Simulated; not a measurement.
# LiCrF6Cs2, HSE06: a self-consistent calculation at fixed positions

Program: an electronic-structure code (development build), plane waves with its own PAW datasets. The cell is a known structure type with other elements put in, then strained and with its atoms displaced. It was generated, and needn't be a real material. It carries a charge of +2 e.

## Input

Lengths are in Å, energies in eV and positions fractional. Keys for the starting density, mixing and convergence are left out.

```yaml
crystal:
  lattice:
    - [0.045843, 4.342093, 4.3177]
    - [4.325618, 0.013427, 4.350116]
    - [4.34359, 4.392482, -0.004545]
  atoms:
    - { symbol: Li, position: [0.498611, 0.493795, 0.497791] }
    - { symbol: Cr, position: [0.00765, 0.024702, 0.001384] }
    - { symbol: F, position: [0.807981, 0.210246, 0.180949] }
    - { symbol: F, position: [0.207783, 0.788479, 0.197388] }
    - { symbol: F, position: [0.196026, 0.797318, 0.802592] }
    - { symbol: F, position: [0.803284, 0.208495, 0.759295] }
    - { symbol: F, position: [0.196818, 0.195074, 0.813781] }
    - { symbol: F, position: [0.829174, 0.774738, 0.206433] }
    - { symbol: Cs, position: [0.24948, 0.270308, 0.251077] }
    - { symbol: Cs, position: [0.727153, 0.785811, 0.751392] }
kpoints:
  mp_grid: { grid: [2, 2, 2], shift: [0, 0, 0] }
magnetization:
  spin_polarized: false
scf:
  occupations: { method: fermi_dirac, width: 0.1499 }
hamiltonian:
  pseudopotentials: { kind: paw }
  xc: hse06
total_charge: 2
basis:
  ecutwfc: 420
```

## Result

The hybrid ran on the mesh above. Its free energy and density were then corrected to a 4×4×4 mesh, by adding the change that a PBE run showed between the two meshes.

- Free energy: -19798.0824 eV per cell, -1979.8082 eV per atom (its zero depends on the PAW datasets)
- Valence electrons: 75
- k-points at the start of the run: 8
- Spin: not polarised

Electrons near each atom are the smooth valence density's integral over a sphere (radii in Å: Li 1.40, Cr 1.40, F 0.96, Cs 1.40). The spheres may overlap, only waves up to 11 Å⁻¹ are summed, and the values aren't ionic charges.

| Atom | Electrons |
|---|---|
| Li 1 | 2.10 |
| Cr 2 | 17.09 |
| F 3 | 6.85 |
| F 4 | 6.73 |
| F 5 | 6.70 |
| F 6 | 6.67 |
| F 7 | 6.88 |
| F 8 | 6.70 |
| Cs 9 | 6.66 |
| Cs 10 | 6.65 |

Long-wave Fourier components of the smooth valence density, as the integral over the cell of the density times exp(-iG·r), in electrons:

| h k l | d, Å | Re | Im |
|---|---|---|---|
| 0 0 1 | 5.035 | 20.8 | 0.26 |
| 1 1 1 | 5.028 | 20.4 | -1.97 |
| 0 1 0 | 5.007 | 19.6 | -1.46 |
| 1 0 0 | 4.957 | 21.8 | -1.15 |
| 1 0 1 | 4.360 | 16.3 | -3.69 |
| 1 1 0 | 4.336 | 17.5 | -1.88 |
| 0 1 1 | 4.311 | 17.5 | 2.19 |
| 1 1 2 | 3.088 | 9.65 | -6.88 |
| 0 1 -1 | 3.088 | 8.94 | -3.31 |
| 1 2 1 | 3.067 | 8.85 | -3.82 |
| 2 1 1 | 3.061 | 10.2 | -2.04 |
| 1 0 -1 | 3.047 | 11.6 | -1.07 |
| 1 -1 0 | 3.043 | 9.08 | 0.79 |
| 1 0 2 | 2.640 | 7.10 | -2.32 |

This state isn't known to be the ground state. Spin polarisation was switched off, and a magnetic state may lie much lower.
